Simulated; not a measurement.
# Nb2Pd4, PBE: a self-consistent calculation at fixed positions

Program: an electronic-structure code (development build), plane waves with its own PAW datasets. The cell is a known structure type with other elements put in, at an estimated volume. It was generated, and needn't be a real material.

## Input

Lengths are in Å, energies in eV and positions fractional. Keys for the starting density, mixing and convergence are left out.

```yaml
crystal:
  lattice:
    - [0.0, 3.529414, 3.529414]
    - [3.529414, 0.0, 3.529414]
    - [3.529414, 3.529414, 0.0]
  atoms:
    - { symbol: Nb, position: [0.0, 0.0, 0.0] }
    - { symbol: Nb, position: [0.25, 0.25, 0.25] }
    - { symbol: Pd, position: [0.625, 0.625, 0.625] }
    - { symbol: Pd, position: [0.125, 0.625, 0.625] }
    - { symbol: Pd, position: [0.625, 0.625, 0.125] }
    - { symbol: Pd, position: [0.625, 0.125, 0.625] }
kpoints:
  mp_grid: { grid: [5, 5, 5], shift: [0.0, 0.0, 0.0] }
magnetization:
  spin_polarized: false
scf:
  occupations: { method: fermi_dirac }
  lower_state_search: "off"
hamiltonian:
  pseudopotentials: { kind: paw }
  xc: pbe
basis:
  ecutwfc: 420
```

## Result

- Free energy: -36995.3312 eV per cell, -6165.8885 eV per atom (its zero depends on the PAW datasets)
- Energy extrapolated to zero smearing: -36995.2030 eV per cell
- Valence electrons: 98
- k-points at the start of the run: 10
- Spin: not polarised

Electrons near each atom are the smooth valence density's integral over a sphere (radii in Å: Nb 1.40, Pd 1.40). The spheres may overlap, only waves up to 11 Å⁻¹ are summed, and the values aren't ionic charges.

| Atom | Electrons |
|---|---|
| Nb 1 | 11.28 |
| Nb 2 | 11.28 |
| Pd 3 | 17.89 |
| Pd 4 | 17.89 |
| Pd 5 | 17.89 |
| Pd 6 | 17.89 |

Long-wave Fourier components of the smooth valence density, as its integral over the cell times exp(-iG·r), in electrons:

| h k l | d, Å | Re | Im |
|---|---|---|---|
| 0 0 1 | 4.075 | -11.0 | 11.0 |
| 0 1 0 | 4.075 | -11.0 | 11.0 |
| 1 0 0 | 4.075 | -11.0 | 11.0 |
| 1 1 1 | 4.075 | -11.0 | -11.0 |
| 1 2 1 | 2.496 | 10.6 | 0.00 |
| 2 1 1 | 2.496 | 10.6 | 0.00 |
| 0 1 -1 | 2.496 | 10.6 | 0.00 |
| 1 0 -1 | 2.496 | 10.6 | 0.00 |
| 1 1 2 | 2.496 | 10.6 | 0.00 |
| 1 -1 0 | 2.496 | 10.6 | 0.00 |
| 0 1 2 | 2.128 | 15.5 | 15.5 |
| 0 2 1 | 2.128 | 15.5 | 15.5 |
| 1 0 2 | 2.128 | 15.5 | 15.5 |
| 1 1 -1 | 2.128 | 15.5 | -15.5 |

This state isn't known to be the ground state.
